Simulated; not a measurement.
# CoSnRh2, PBE: a self-consistent calculation at fixed positions

Program: an electronic-structure code (development build), plane waves with its own PAW datasets. The cell is a known structure type with other elements put in, at an estimated volume. It was generated, and needn't be a real material.

## Input

Lengths are in Å, energies in eV and positions fractional. Keys for the starting density, mixing and convergence are left out.

```yaml
crystal:
  lattice:
    - [0.0, 3.116778, 3.116778]
    - [3.116778, 0.0, 3.116778]
    - [3.116778, 3.116778, 0.0]
  atoms:
    - { symbol: Co, position: [0.0, 0.0, 0.0] }
    - { symbol: Sn, position: [0.5, 0.5, 0.5] }
    - { symbol: Rh, position: [0.25, 0.25, 0.25] }
    - { symbol: Rh, position: [0.75, 0.75, 0.75] }
kpoints:
  mp_grid: { grid: [5, 5, 5], shift: [0.0, 0.0, 0.0] }
magnetization:
  spin_polarized: false
scf:
  occupations: { method: gaussian, width: 0.0201 }
  lower_state_search: "off"
hamiltonian:
  pseudopotentials: { kind: paw }
  xc: pbe
basis:
  ecutwfc: 420
```

## Result

- Free energy: -23956.2665 eV per cell, -5989.0666 eV per atom (its zero depends on the PAW datasets)
- Energy extrapolated to zero smearing: -23956.2650 eV per cell
- Valence electrons: 65
- k-points at the start of the run: 10
- Spin: not polarised

Electrons near each atom are the smooth valence density's integral over a sphere (radii in Å: Co 1.39, Sn 1.40, Rh 1.40). The spheres may overlap, only waves up to 11 Å⁻¹ are summed, and the values aren't ionic charges.

| Atom | Electrons |
|---|---|
| Co 1 | 16.53 |
| Sn 2 | 12.52 |
| Rh 3 | 16.25 |
| Rh 4 | 16.25 |

Long-wave Fourier components of the smooth valence density, as the integral over the cell of the density times exp(-iG·r), in electrons:

| h k l | d, Å | Re | Im |
|---|---|---|---|
| 0 0 1 | 3.599 | 4.32 | 0.00 |
| 0 1 0 | 3.599 | 4.32 | 0.00 |
| 1 0 0 | 3.599 | 4.32 | 0.00 |
| 1 1 1 | 3.599 | 4.32 | 0.00 |
| 0 1 1 | 3.117 | -0.88 | 0.00 |
| 1 0 1 | 3.117 | -0.88 | 0.00 |
| 1 1 0 | 3.117 | -0.88 | 0.00 |
| 0 1 -1 | 2.204 | 31.6 | 0.00 |
| 1 0 -1 | 2.204 | 31.6 | 0.00 |
| 1 1 2 | 2.204 | 31.6 | 0.00 |
| 1 2 1 | 2.204 | 31.6 | 0.00 |
| 1 -1 0 | 2.204 | 31.6 | 0.00 |
| 2 1 1 | 2.204 | 31.6 | 0.00 |
| 0 1 2 | 1.879 | 4.28 | 0.00 |

This state isn't known to be the ground state. Spin polarisation was switched off, and a magnetic state may lie much lower.
